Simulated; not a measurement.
# Pt2P2Tm, PBE +U: a self-consistent calculation at fixed positions

Program: an electronic-structure code (development build), plane waves with its own PAW datasets. The cell is a known structure type with other elements put in, then strained and with its atoms displaced. It was generated, and needn't be a real material.

## Input

Lengths are in Å, energies in eV and positions fractional. Keys for the starting density, mixing and convergence are left out.

```yaml
crystal:
  lattice:
    - [-0.035156, 3.98095, 0.022324]
    - [4.08653, -0.035156, -0.041777]
    - [2.076556, 1.945715, -4.85488]
  atoms:
    - { symbol: Pt, position: [0.739487, 0.260689, 0.504784] }
    - { symbol: Pt, position: [0.270777, 0.75439, 0.498664] }
    - { symbol: P, position: [0.381984, 0.399975, 0.227526] }
    - { symbol: P, position: [0.625587, 0.63248, 0.745959] }
    - { symbol: Tm, position: [0.015632, 0.002501, 0.990157], spin: 2.0 }
kpoints:
  mp_grid: { grid: [5, 5, 4], shift: [0.0, 0.0, 0.5] }
magnetization:
  spin_polarized: true
scf:
  occupations: { method: gaussian, width: 0.0399 }
hamiltonian:
  pseudopotentials: { kind: paw }
  xc: pbe
  hubbard:
    projectors: all-electron-ortho-atomic
    sites: [{ species: Tm, l: f, u_eff: 7.02 }]
basis:
  ecutwfc: 420
```

## Result

- Free energy: -39471.4728 eV per cell, -7894.2946 eV per atom (its zero depends on the PAW datasets)
- Energy extrapolated to zero smearing: -39471.4721 eV per cell
- Valence electrons: 69
- k-points at the start of the run: 50
- Spin: collinear
- Total spin moment of the cell: about 1.0 μB

Electrons near each atom are the smooth valence density's integral over a sphere (radii in Å: Pt 1.40, P 1.39, Tm 1.40). The spheres may overlap, only waves up to 11 Å⁻¹ are summed, and the values aren't ionic charges. The spin moments are the program's own, from other spheres that don't overlap.

| Atom | Electrons | Spin moment, μB |
|---|---|---|
| Pt 1 | 17.45 | 0.00 |
| Pt 2 | 17.48 | 0.00 |
| P 3 | 5.13 | 0.00 |
| P 4 | 5.41 | 0.00 |
| Tm 5 | 21.03 | 1.03 |

Eigenvalues of the Hubbard occupation matrices (spin up; spin down):

- Tm 5 4f: 0.99 0.99 0.99 0.99 1.00 1.00 1.00; 0.00 0.98 0.98 0.99 0.99 0.99 0.99

Long-wave Fourier components of the smooth valence density, as its integral over the cell times exp(-iG·r), in electrons:

| h k l | d, Å | Re | Im |
|---|---|---|---|
| 0 0 1 | 4.844 | -9.44 | 1.57 |
| 0 1 1 | 3.792 | 15.1 | 0.85 |
| 0 1 0 | 3.737 | 13.4 | 0.13 |
| 1 0 0 | 3.696 | 11.4 | -1.58 |
| 1 0 1 | 3.668 | 15.9 | -0.94 |
| 1 -1 0 | 2.876 | -2.15 | -1.33 |
| 1 1 1 | 2.827 | -2.11 | 0.94 |
| 0 1 2 | 2.559 | 14.7 | 1.73 |
| 1 0 -1 | 2.521 | 17.5 | -2.47 |
| 0 1 -1 | 2.509 | 15.4 | -1.35 |
| 1 -1 -1 | 2.498 | 31.7 | -1.57 |
| 1 0 2 | 2.494 | 14.3 | 0.61 |
| 1 -1 1 | 2.449 | 31.4 | -0.20 |
| 1 1 2 | 2.448 | 31.3 | -1.64 |

This state isn't known to be the ground state. An open f shell has many self-consistent states, and a run often ends in a higher one.
